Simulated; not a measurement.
# In2Mg6, PBE: a self-consistent calculation at fixed positions

Program: an electronic-structure code (development build), plane waves with its own PAW datasets. The cell is a known structure type with other elements put in, at an estimated volume. It was generated, and needn't be a real material.

## Input

Lengths are in Å, energies in eV and positions fractional. Keys for the starting density, mixing and convergence are left out.

```yaml
crystal:
  lattice:
    - [6.422769, 0.0, 0.0]
    - [-3.211384, 5.562282, 0.0]
    - [0.0, 0.0, 5.162225]
  atoms:
    - { symbol: In, position: [0.3333, 0.6667, 0.25] }
    - { symbol: In, position: [0.6666, 0.3333, 0.75] }
    - { symbol: Mg, position: [0.833, 0.666, 0.25] }
    - { symbol: Mg, position: [0.167, 0.833, 0.75] }
    - { symbol: Mg, position: [0.334, 0.167, 0.25] }
    - { symbol: Mg, position: [0.167, 0.334, 0.75] }
    - { symbol: Mg, position: [0.833, 0.167, 0.25] }
    - { symbol: Mg, position: [0.666, 0.833, 0.75] }
kpoints:
  mp_grid: { grid: [3, 3, 4], shift: [0.0, 0.0, 0.0] }
magnetization:
  spin_polarized: false
scf:
  occupations: { method: cold, width: 0.0367 }
  lower_state_search: "off"
hamiltonian:
  pseudopotentials: { kind: paw }
  xc: pbe
basis:
  ecutwfc: 420
```

## Result

- Free energy: -22739.1203 eV per cell, -2842.3900 eV per atom (its zero depends on the PAW datasets)
- Energy extrapolated to zero smearing: -22739.1207 eV per cell
- Valence electrons: 86
- k-points at the start of the run: 12
- Spin: not polarised

Electrons near each atom are the smooth valence density's integral over a sphere (radii in Å: In 1.40, Mg 1.40). The spheres may overlap, only waves up to 11 Å⁻¹ are summed, and the values aren't ionic charges.

| Atom | Electrons |
|---|---|
| In 1 | 11.50 |
| In 2 | 11.50 |
| Mg 3 | 8.87 |
| Mg 4 | 8.87 |
| Mg 5 | 8.87 |
| Mg 6 | 8.87 |
| Mg 7 | 8.87 |
| Mg 8 | 8.87 |

Long-wave Fourier components of the smooth valence density, as the integral over the cell of the density times exp(-iG·r), in electrons:

| h k l | d, Å | Re | Im |
|---|---|---|---|
| 0 1 0 | 5.562 | -2.21 | 0.00 |
| 1 -1 0 | 5.562 | -2.22 | 0.00 |
| 1 0 0 | 5.562 | -2.22 | 0.00 |
| 0 1 1 | 3.784 | 2.12 | 0.00 |
| 0 1 -1 | 3.784 | -2.12 | 0.00 |
| 1 -1 1 | 3.784 | 2.12 | 0.00 |
| 1 -1 -1 | 3.784 | -2.12 | 0.00 |
| 1 0 1 | 3.784 | -2.12 | 0.00 |
| 1 0 -1 | 3.784 | 2.12 | 0.00 |
| 1 -2 0 | 3.211 | 1.53 | 0.01 |
| 1 1 0 | 3.211 | 1.53 | 0.01 |
| 2 -1 0 | 3.211 | 1.53 | 0.01 |
| 0 2 0 | 2.781 | -27.5 | 0.00 |
| 2 -2 0 | 2.781 | -27.5 | 0.00 |

This state isn't known to be the ground state.
